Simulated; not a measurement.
# LaSnBr2O6, PBE: a self-consistent calculation at fixed positions

Program: an electronic-structure code (development build), plane waves with its own PAW datasets. The cell is a known structure type with other elements put in, at an estimated volume. It was generated, and needn't be a real material.

## Input

Lengths are in Å, energies in eV and positions fractional. Keys for the starting density, mixing and convergence are left out.

```yaml
crystal:
  lattice:
    - [2.754187, 4.77039, 0.0]
    - [-2.754187, 4.77039, 0.0]
    - [-2.754187, 1.590126, 6.07758]
  atoms:
    - { symbol: La, position: [0.0, 0.0, 0.0] }
    - { symbol: Sn, position: [0.5, 0.0, 0.5] }
    - { symbol: Br, position: [0.2395, 0.521, 0.7185] }
    - { symbol: Br, position: [0.7605, 0.479, 0.2815] }
    - { symbol: O, position: [0.508, 0.219, 0.7251] }
    - { symbol: O, position: [0.273, 0.7829, 0.7251] }
    - { symbol: O, position: [0.9441, 0.5479, 0.7251] }
    - { symbol: O, position: [0.492, 0.781, 0.2749] }
    - { symbol: O, position: [0.727, 0.2171, 0.2749] }
    - { symbol: O, position: [0.0559, 0.4521, 0.2749] }
kpoints:
  mp_grid: { grid: [4, 4, 3], shift: [0.0, 0.0, 0.5] }
magnetization:
  spin_polarized: false
scf:
  occupations: { method: fermi_dirac }
  lower_state_search: "off"
hamiltonian:
  pseudopotentials: { kind: paw }
  xc: pbe
basis:
  ecutwfc: 420
```

## Result

- Free energy: -21225.9420 eV per cell, -2122.5942 eV per atom (its zero depends on the PAW datasets)
- Energy extrapolated to zero smearing: -21225.9142 eV per cell
- Valence electrons: 75
- k-points at the start of the run: 26
- Spin: not polarised

Electrons near each atom are the smooth valence density's integral over a sphere (radii in Å: La 1.40, Sn 1.40, Br 1.40, O 0.95). The spheres may overlap, only waves up to 11 Å⁻¹ are summed, and the values aren't ionic charges.

| Atom | Electrons |
|---|---|
| La 1 | 8.04 |
| Sn 2 | 12.17 |
| Br 3 | 9.93 |
| Br 4 | 9.93 |
| O 5 | 5.94 |
| O 6 | 5.94 |
| O 7 | 5.94 |
| O 8 | 5.94 |
| O 9 | 5.94 |
| O 10 | 5.94 |

Long-wave Fourier components of the smooth valence density, as its integral over the cell times exp(-iG·r), in electrons:

| h k l | d, Å | Re | Im |
|---|---|---|---|
| 0 0 1 | 6.078 | -11.2 | 0.00 |
| 0 1 1 | 4.615 | -5.60 | 0.00 |
| 1 0 0 | 4.615 | -5.60 | 0.00 |
| 1 1 0 | 4.615 | -5.60 | 0.00 |
| 1 1 1 | 4.227 | 2.22 | 0.00 |
| 0 1 0 | 4.227 | 2.22 | 0.00 |
| 1 0 -1 | 4.227 | 2.22 | 0.00 |
| 0 1 2 | 3.296 | 24.9 | 0.00 |
| 1 0 1 | 3.296 | 24.9 | 0.00 |
| 1 1 -1 | 3.296 | 24.9 | 0.00 |
| 0 0 2 | 3.039 | -17.8 | 0.00 |
| 0 1 -1 | 2.897 | 0.77 | 0.00 |
| 1 0 -2 | 2.897 | 0.77 | 0.00 |
| 1 1 2 | 2.897 | 0.77 | 0.00 |

This state isn't known to be the ground state.
